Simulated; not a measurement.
# Pt2In2, a composed functional: a self-consistent calculation at fixed positions

Program: an electronic-structure code (development build), plane waves with its own PAW datasets. The cell is a known structure type with other elements put in, at an estimated volume. It was generated, and needn't be a real material.

## Input

Lengths are in Å, energies in eV and positions fractional. Keys for the starting density, mixing and convergence are left out.

```yaml
crystal:
  lattice:
    - [4.336265, 0.0, 0.0]
    - [0.0, 4.336265, 0.0]
    - [0.0, 0.0, 4.415934]
  atoms:
    - { symbol: Pt, position: [0.0, 0.0, 0.0] }
    - { symbol: Pt, position: [0.5, 0.5, 0.0] }
    - { symbol: In, position: [0.0, 0.5, 0.5] }
    - { symbol: In, position: [0.5, 0.0, 0.5] }
kpoints:
  mp_grid: { grid: [3, 3, 3], shift: [0, 0, 0] }
magnetization:
  spin_polarized: false
scf:
  occupations: { method: fermi_dirac }
hamiltonian:
  pseudopotentials: { kind: paw }
  xc: { preset: r2scan0, exx: 0.135 }
basis:
  ecutwfc: 500
```

## Result

The hybrid ran on the mesh above. Its free energy and density were then corrected to a 4×4×4 mesh, by adding the change that an r2SCAN run showed between the two meshes.

- Free energy: -36294.0704 eV per cell, -9073.5176 eV per atom (its zero depends on the PAW datasets)
- Valence electrons: 62
- k-points at the start of the run: 6
- Spin: not polarised

Electrons near each atom are the smooth valence density's integral over a sphere (radii in Å: Pt 1.40, In 1.40). The spheres may overlap, only waves up to 11 Å⁻¹ are summed, and the values aren't ionic charges.

| Atom | Electrons |
|---|---|
| Pt 1 | 16.78 |
| Pt 2 | 16.78 |
| In 3 | 11.33 |
| In 4 | 11.33 |

Long-wave Fourier components of the smooth valence density, as the integral over the cell of the density times exp(-iG·r), in electrons:

| h k l | d, Å | Re | Im |
|---|---|---|---|
| 0 0 1 | 4.416 | 8.82 | 0.00 |
| 1 1 0 | 3.066 | 6.89 | 0.00 |
| 1 -1 0 | 3.066 | 6.89 | 0.00 |
| 1 1 1 | 2.519 | 30.6 | 0.00 |
| 1 1 -1 | 2.519 | 30.6 | 0.00 |
| 1 -1 1 | 2.519 | 30.6 | 0.00 |
| 1 -1 -1 | 2.519 | 30.6 | 0.00 |
| 0 0 2 | 2.208 | 25.7 | 0.00 |
| 0 2 0 | 2.168 | 25.3 | 0.00 |
| 2 0 0 | 2.168 | 25.3 | 0.00 |
| 0 2 1 | 1.946 | 3.00 | 0.00 |
| 0 2 -1 | 1.946 | 3.00 | 0.00 |
| 2 0 1 | 1.946 | 3.00 | 0.00 |
| 2 0 -1 | 1.946 | 3.00 | 0.00 |

This state isn't known to be the ground state.
